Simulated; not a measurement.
# Re3Pb9, PBEsol: a self-consistent calculation at fixed positions

Program: an electronic-structure code (development build), plane waves with its own PAW datasets. The cell is a slab in vacuum. It was generated, and needn't be a real material.

## Input

Lengths are in Å, energies in eV and positions fractional. Keys for the starting density, mixing and convergence are left out.

```yaml
crystal:
  lattice:
    - [4.821083, 0.0, 0.0]
    - [-0.082144, -4.916165, 0.0]
    - [0.0, 0.0, 26.884531]
  atoms:
    - { symbol: Re, position: [0.92174, 0.006122, 0.133068] }
    - { symbol: Re, position: [0.905685, 0.034125, 0.315865] }
    - { symbol: Re, position: [0.736471, 0.061101, 0.506493] }
    - { symbol: Pb, position: [0.495423, 0.541227, 0.127744] }
    - { symbol: Pb, position: [0.347756, 0.508512, 0.329576] }
    - { symbol: Pb, position: [0.271832, 0.510111, 0.501351] }
    - { symbol: Pb, position: [0.478502, 0.996346, 0.044465] }
    - { symbol: Pb, position: [0.417569, 0.988792, 0.226528] }
    - { symbol: Pb, position: [0.352434, 0.037674, 0.411817] }
    - { symbol: Pb, position: [0.973831, 0.447303, 0.043225] }
    - { symbol: Pb, position: [0.952079, 0.458297, 0.237065] }
    - { symbol: Pb, position: [0.859309, 0.555596, 0.41114] }
kpoints:
  mp_grid: { grid: [4, 4, 1], shift: [0.0, 0.0, 0.0] }
magnetization:
  spin_polarized: false
scf:
  occupations: { method: fermi_dirac }
  lower_state_search: "off"
hamiltonian:
  pseudopotentials: { kind: paw }
  xc: pbesol
basis:
  ecutwfc: 420
```

## Result

- Free energy: -137987.7798 eV per cell, -11498.9816 eV per atom (its zero depends on the PAW datasets)
- Energy extrapolated to zero smearing: -137987.4364 eV per cell
- Valence electrons: 171
- k-points at the start of the run: 10
- Spin: not polarised

Electrons near each atom are the smooth valence density's integral over a sphere (radii in Å: Re 1.40, Pb 1.40). The spheres may overlap, only waves up to 11 Å⁻¹ are summed, and the values aren't ionic charges.

| Atom | Electrons |
|---|---|
| Re 1 | 13.10 |
| Re 2 | 13.13 |
| Re 3 | 13.05 |
| Pb 4 | 11.96 |
| Pb 5 | 11.98 |
| Pb 6 | 11.90 |
| Pb 7 | 11.94 |
| Pb 8 | 11.91 |
| Pb 9 | 11.95 |
| Pb 10 | 11.94 |
| Pb 11 | 11.96 |
| Pb 12 | 11.96 |

Long-wave Fourier components of the smooth valence density, as its integral over the cell times exp(-iG·r), in electrons:

| h k l | d, Å | Re | Im |
|---|---|---|---|
| 0 0 1 | 26.884 | -15.5 | -95.8 |
| 0 0 2 | 13.442 | 17.6 | -3.37 |
| 0 0 3 | 8.961 | -10.1 | -29.9 |
| 0 0 4 | 6.721 | 11.6 | -15.0 |
| 0 0 5 | 5.377 | -17.1 | -11.6 |
| 0 1 0 | 4.916 | 3.71 | -7.54 |
| 0 1 1 | 4.836 | -0.35 | -0.85 |
| 0 1 -1 | 4.836 | 4.18 | 4.62 |
| 1 0 0 | 4.820 | 2.02 | 2.11 |
| 1 0 1 | 4.745 | -0.04 | -0.72 |
| 1 0 -1 | 4.745 | 0.39 | 8.60 |
| 0 1 2 | 4.617 | -1.60 | -6.60 |
| 0 1 -2 | 4.617 | -2.36 | 1.45 |
| 1 0 2 | 4.537 | 0.33 | 6.63 |

This state isn't known to be the ground state.
